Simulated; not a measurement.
# Se3Bi2, a composed functional: a self-consistent calculation at fixed positions

Program: an electronic-structure code (development build), plane waves with its own PAW datasets. The cell is a slab in vacuum. It was generated, and needn't be a real material.

## Input

Lengths are in Å, energies in eV and positions fractional. Keys for the starting density, mixing and convergence are left out.

```yaml
crystal:
  lattice:
    - [4.061466, 0.0, 0.0]
    - [-2.098184, -9.309715, 0.0]
    - [0.0, 0.0, 15.729115]
  atoms:
    - { symbol: Se, position: [0.024391, 0.611399, 0.072103] }
    - { symbol: Se, position: [0.449627, 0.42576, 0.159065] }
    - { symbol: Se, position: [0.806043, 0.021811, 0.11848] }
    - { symbol: Bi, position: [0.360585, 0.211692, 0.031611] }
    - { symbol: Bi, position: [0.168617, 0.85921, 0.202796] }
kpoints:
  mp_grid: { grid: [5, 2, 1], shift: [0.0, 0.5, 0.0] }
magnetization:
  spin_polarized: false
scf:
  occupations: { method: cold, width: 0.02 }
  lower_state_search: "off"
hamiltonian:
  pseudopotentials: { kind: paw }
  xc:
    exchange: { pbe: { weight: 1.0, kappa: 0.89, mu: 0.2504 } }
    correlation: pbesol
basis:
  ecutwfc: 420
```

## Result

- Free energy: -41415.4199 eV per cell, -8283.0840 eV per atom (its zero depends on the PAW datasets)
- Energy extrapolated to zero smearing: -41415.4190 eV per cell
- Valence electrons: 78
- k-points at the start of the run: 5
- Spin: not polarised

Electrons near each atom are the smooth valence density's integral over a sphere (radii in Å: Se 1.40, Bi 1.40). The spheres may overlap, only waves up to 11 Å⁻¹ are summed, and the values aren't ionic charges.

| Atom | Electrons |
|---|---|
| Se 1 | 14.61 |
| Se 2 | 14.65 |
| Se 3 | 14.89 |
| Bi 4 | 12.67 |
| Bi 5 | 12.67 |

Long-wave Fourier components of the smooth valence density, as its integral over the cell times exp(-iG·r), in electrons:

| h k l | d, Å | Re | Im |
|---|---|---|---|
| 0 0 1 | 15.729 | 52.8 | -47.6 |
| 0 1 0 | 9.310 | 1.76 | -1.82 |
| 0 1 1 | 8.012 | 3.42 | -8.64 |
| 0 1 -1 | 8.012 | -5.46 | -3.61 |
| 0 0 2 | 7.865 | 5.52 | -53.1 |
| 0 1 2 | 6.008 | -3.92 | -10.2 |
| 0 1 -2 | 6.008 | -4.18 | -11.2 |
| 0 0 3 | 5.243 | -18.8 | -25.7 |
| 0 2 0 | 4.655 | 11.0 | -0.32 |
| 0 1 3 | 4.568 | -6.96 | -2.42 |
| 0 1 -3 | 4.568 | 3.40 | -10.6 |
| 0 2 1 | 4.463 | 15.5 | -22.6 |
| 0 2 -1 | 4.463 | -4.35 | 1.86 |
| 0 2 2 | 4.006 | -7.67 | -40.7 |

This state isn't known to be the ground state.
